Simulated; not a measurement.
# Li5Be2Si2O8, r2SCAN: a self-consistent calculation at fixed positions

Program: an electronic-structure code (development build), plane waves with its own PAW datasets. The cell is a crystal's, with a point defect. It was generated, and needn't be a real material.

## Input

Lengths are in Å, energies in eV and positions fractional. Keys for the starting density, mixing and convergence are left out.

```yaml
crystal:
  lattice:
    - [4.819249, 0.006739, 0.013288]
    - [0.007128, 5.098254, 0.013797]
    - [-0.018956, 0.017034, 6.290648]
  atoms:
    - { symbol: Li, position: [0.003007, 0.15248, 0.564998] }
    - { symbol: Li, position: [0.499086, 0.847694, 0.069808] }
    - { symbol: Li, position: [0.492048, 0.323227, 0.718726] }
    - { symbol: Li, position: [0.010721, 0.660242, 0.245721] }
    - { symbol: Be, position: [0.502397, 0.336202, 0.260743] }
    - { symbol: Be, position: [0.020167, 0.687361, 0.736718] }
    - { symbol: Si, position: [0.989075, 0.158359, 0.984986] }
    - { symbol: Si, position: [0.496065, 0.859481, 0.498993] }
    - { symbol: O, position: [0.368366, 0.15681, 0.02751] }
    - { symbol: O, position: [0.844899, 0.830874, 0.555173] }
    - { symbol: O, position: [0.430858, 0.155858, 0.439186] }
    - { symbol: O, position: [0.91506, 0.842891, 0.938605] }
    - { symbol: O, position: [0.421426, 0.672913, 0.245976] }
    - { symbol: O, position: [0.92743, 0.351825, 0.736104] }
    - { symbol: O, position: [0.856562, 0.334529, 0.201562] }
    - { symbol: O, position: [0.34932, 0.642839, 0.69135] }
    - { symbol: Li, position: [0.237715, 0.491655, 0.966047] }
kpoints:
  mp_grid: { grid: [4, 4, 3], shift: [0.5, 0.5, 0.0] }
magnetization:
  spin_polarized: false
scf:
  occupations: { method: fermi_dirac }
  lower_state_search: "off"
hamiltonian:
  pseudopotentials: { kind: paw }
  xc: r2scan
total_charge: 1
basis:
  ecutwfc: 500
```

## Result

- Free energy: -7063.5490 eV per cell, -415.5029 eV per atom (its zero depends on the PAW datasets)
- Energy extrapolated to zero smearing: -7063.5490 eV per cell
- Valence electrons: 74
- k-points at the start of the run: 24
- Spin: not polarised

Electrons near each atom are the smooth valence density's integral over a sphere (radii in Å: Li 1.40, Be 1.31, Si 1.40, O 0.95). The spheres may overlap, only waves up to 11 Å⁻¹ are summed, and the values aren't ionic charges.

| Atom | Electrons |
|---|---|
| Li 1 | 4.97 |
| Li 2 | 5.62 |
| Li 3 | 3.70 |
| Li 4 | 3.42 |
| Be 5 | 3.83 |
| Be 6 | 4.51 |
| Si 7 | 5.16 |
| Si 8 | 5.63 |
| O 9 | 5.78 |
| O 10 | 5.87 |
| O 11 | 5.98 |
| O 12 | 5.87 |
| O 13 | 5.85 |
| O 14 | 5.80 |
| O 15 | 5.77 |
| O 16 | 5.84 |
| Li 17 | 3.93 |

Long-wave Fourier components of the smooth valence density, as its integral over the cell times exp(-iG·r), in electrons:

| h k l | d, Å | Re | Im |
|---|---|---|---|
| 0 0 1 | 6.291 | 1.35 | 1.51 |
| 0 1 0 | 5.098 | -0.61 | -0.04 |
| 1 0 0 | 4.819 | -0.35 | -1.95 |
| 0 1 1 | 3.971 | -2.05 | -2.90 |
| 0 1 -1 | 3.950 | 0.03 | -0.99 |
| 1 0 -1 | 3.826 | 3.93 | -10.4 |
| 1 0 1 | 3.825 | 3.13 | 4.87 |
| 1 1 0 | 3.507 | -1.51 | 2.13 |
| 1 -1 0 | 3.497 | -1.29 | 3.26 |
| 0 0 2 | 3.145 | -0.37 | -7.75 |
| 1 1 1 | 3.068 | -6.01 | 0.98 |
| 1 -1 -1 | 3.062 | 2.40 | -5.89 |
| 1 1 -1 | 3.059 | 4.11 | -2.72 |
| 1 -1 1 | 3.052 | -3.53 | 3.92 |

This state isn't known to be the ground state.
